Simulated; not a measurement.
# Rb4Zn4O4, r2SCAN: a self-consistent calculation at fixed positions

Program: an electronic-structure code (development build), plane waves with its own PAW datasets. The cell is a known structure type with other elements put in, then strained and with its atoms displaced. It was generated, and needn't be a real material.

## Input

Lengths are in Å, energies in eV and positions fractional. Keys for the starting density, mixing and convergence are left out.

```yaml
crystal:
  lattice:
    - [-0.020131, 0.074084, 5.866156]
    - [4.918914, -4.976041, 2.855565]
    - [4.926676, 4.963672, -2.88869]
  atoms:
    - { symbol: Rb, position: [0.26891, 0.193933, 0.178956] }
    - { symbol: Rb, position: [0.578924, 0.174911, 0.817259] }
    - { symbol: Rb, position: [0.27845, 0.803599, 0.813256] }
    - { symbol: Rb, position: [0.928155, 0.842581, 0.159573] }
    - { symbol: Zn, position: [0.867702, 0.235174, 0.486911] }
    - { symbol: Zn, position: [0.873943, 0.502231, 0.809991] }
    - { symbol: Zn, position: [0.606892, 0.811117, 0.496919] }
    - { symbol: Zn, position: [0.585014, 0.516747, 0.188069] }
    - { symbol: O, position: [0.711014, 0.196444, 0.188463] }
    - { symbol: O, position: [0.054943, 0.198489, 0.825509] }
    - { symbol: O, position: [0.745475, 0.82121, 0.790216] }
    - { symbol: O, position: [0.458905, 0.792488, 0.172794] }
kpoints:
  mp_grid: { grid: [4, 3, 3], shift: [0.5, 0.0, 0.0] }
magnetization:
  spin_polarized: false
scf:
  occupations: { method: cold, width: 0.0545 }
  lower_state_search: "off"
hamiltonian:
  pseudopotentials: { kind: paw }
  xc: r2scan
basis:
  ecutwfc: 500
```

## Result

- Free energy: -28686.3121 eV per cell, -2390.5260 eV per atom (its zero depends on the PAW datasets)
- Energy extrapolated to zero smearing: -28686.3123 eV per cell
- Valence electrons: 108
- k-points at the start of the run: 18
- Spin: not polarised

Electrons near each atom are the smooth valence density's integral over a sphere (radii in Å: Rb 1.40, Zn 1.40, O 0.95). The spheres may overlap, only waves up to 11 Å⁻¹ are summed, and the values aren't ionic charges.

| Atom | Electrons |
|---|---|
| Rb 1 | 7.54 |
| Rb 2 | 7.53 |
| Rb 3 | 7.52 |
| Rb 4 | 7.54 |
| Zn 5 | 10.95 |
| Zn 6 | 10.97 |
| Zn 7 | 11.01 |
| Zn 8 | 11.14 |
| O 9 | 5.57 |
| O 10 | 5.52 |
| O 11 | 5.56 |
| O 12 | 5.56 |

Long-wave Fourier components of the smooth valence density, as its integral over the cell times exp(-iG·r), in electrons:

| h k l | d, Å | Re | Im |
|---|---|---|---|
| 0 1 0 | 7.028 | 3.77 | -0.08 |
| 0 0 1 | 7.011 | 8.71 | -0.07 |
| 1 0 0 | 5.116 | -6.23 | 27.6 |
| 1 0 -1 | 5.054 | 1.39 | -24.5 |
| 1 1 0 | 5.024 | -0.10 | -22.4 |
| 1 1 -1 | 5.006 | -0.66 | 21.0 |
| 0 1 -1 | 5.006 | -3.19 | 0.49 |
| 0 1 1 | 4.923 | -5.91 | 1.09 |
| 1 -1 0 | 3.597 | -1.86 | 7.42 |
| 1 0 1 | 3.582 | -1.47 | 5.62 |
| 1 -1 -1 | 3.560 | 3.55 | -3.31 |
| 1 1 1 | 3.535 | 3.26 | -7.69 |
| 1 0 -2 | 3.518 | 4.21 | -9.19 |
| 1 1 -2 | 3.517 | -4.61 | 4.98 |

This state isn't known to be the ground state.
